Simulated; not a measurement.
# Cd2Hg4Se8, PBE: a self-consistent calculation at fixed positions

Program: an electronic-structure code (development build), plane waves with its own PAW datasets. The cell is a known structure type with other elements put in, at an estimated volume. It was generated, and needn't be a real material.

## Input

Lengths are in Å, energies in eV and positions fractional. Keys for the starting density, mixing and convergence are left out.

```yaml
crystal:
  lattice:
    - [0.0, 5.576687, 5.576687]
    - [5.576687, 0.0, 5.576687]
    - [5.576687, 5.576687, 0.0]
  atoms:
    - { symbol: Cd, position: [0.0, 0.0, 0.0] }
    - { symbol: Cd, position: [0.25, 0.25, 0.25] }
    - { symbol: Hg, position: [0.625, 0.625, 0.625] }
    - { symbol: Hg, position: [0.125, 0.625, 0.625] }
    - { symbol: Hg, position: [0.625, 0.625, 0.125] }
    - { symbol: Hg, position: [0.625, 0.125, 0.625] }
    - { symbol: Se, position: [0.386, 0.386, 0.386] }
    - { symbol: Se, position: [0.408, 0.864, 0.864] }
    - { symbol: Se, position: [0.386, 0.386, 0.842] }
    - { symbol: Se, position: [0.864, 0.408, 0.864] }
    - { symbol: Se, position: [0.842, 0.386, 0.386] }
    - { symbol: Se, position: [0.864, 0.864, 0.864] }
    - { symbol: Se, position: [0.386, 0.842, 0.386] }
    - { symbol: Se, position: [0.864, 0.864, 0.408] }
kpoints:
  mp_grid: { grid: [3, 3, 3], shift: [0.0, 0.0, 0.0] }
magnetization:
  spin_polarized: false
scf:
  occupations: { method: fermi_dirac, width: 0.061 }
  lower_state_search: "off"
hamiltonian:
  pseudopotentials: { kind: paw }
  xc: pbe
basis:
  ecutwfc: 420
```

## Result

- Free energy: -115514.9241 eV per cell, -8251.0660 eV per atom (its zero depends on the PAW datasets)
- Energy extrapolated to zero smearing: -115514.8758 eV per cell
- Valence electrons: 248
- k-points at the start of the run: 4
- Spin: not polarised

Electrons near each atom are the smooth valence density's integral over a sphere (radii in Å: Cd 1.40, Hg 1.40, Se 1.40). The spheres may overlap, only waves up to 11 Å⁻¹ are summed, and the values aren't ionic charges.

| Atom | Electrons |
|---|---|
| Cd 1 | 18.78 |
| Cd 2 | 18.78 |
| Hg 3 | 18.70 |
| Hg 4 | 18.70 |
| Hg 5 | 18.70 |
| Hg 6 | 18.70 |
| Se 7 | 15.02 |
| Se 8 | 15.02 |
| Se 9 | 15.02 |
| Se 10 | 15.02 |
| Se 11 | 15.02 |
| Se 12 | 15.02 |
| Se 13 | 15.02 |
| Se 14 | 15.02 |

Long-wave Fourier components of the smooth valence density, as its integral over the cell times exp(-iG·r), in electrons:

| h k l | d, Å | Re | Im |
|---|---|---|---|
| 0 0 1 | 6.439 | -15.6 | 15.6 |
| 0 1 0 | 6.439 | -15.6 | 15.6 |
| 1 0 0 | 6.439 | -15.6 | 15.6 |
| 1 1 1 | 6.439 | -15.6 | -15.6 |
| 1 2 1 | 3.943 | 33.0 | 0.00 |
| 2 1 1 | 3.943 | 33.0 | 0.00 |
| 0 1 -1 | 3.943 | 33.0 | 0.00 |
| 1 0 -1 | 3.943 | 33.0 | 0.00 |
| 1 1 2 | 3.943 | 33.0 | 0.00 |
| 1 -1 0 | 3.943 | 33.0 | 0.00 |
| 0 1 2 | 3.363 | 31.3 | 31.3 |
| 0 2 1 | 3.363 | 31.3 | 31.3 |
| 1 0 2 | 3.363 | 31.3 | 31.3 |
| 1 2 2 | 3.363 | 31.3 | -31.3 |

This state isn't known to be the ground state.
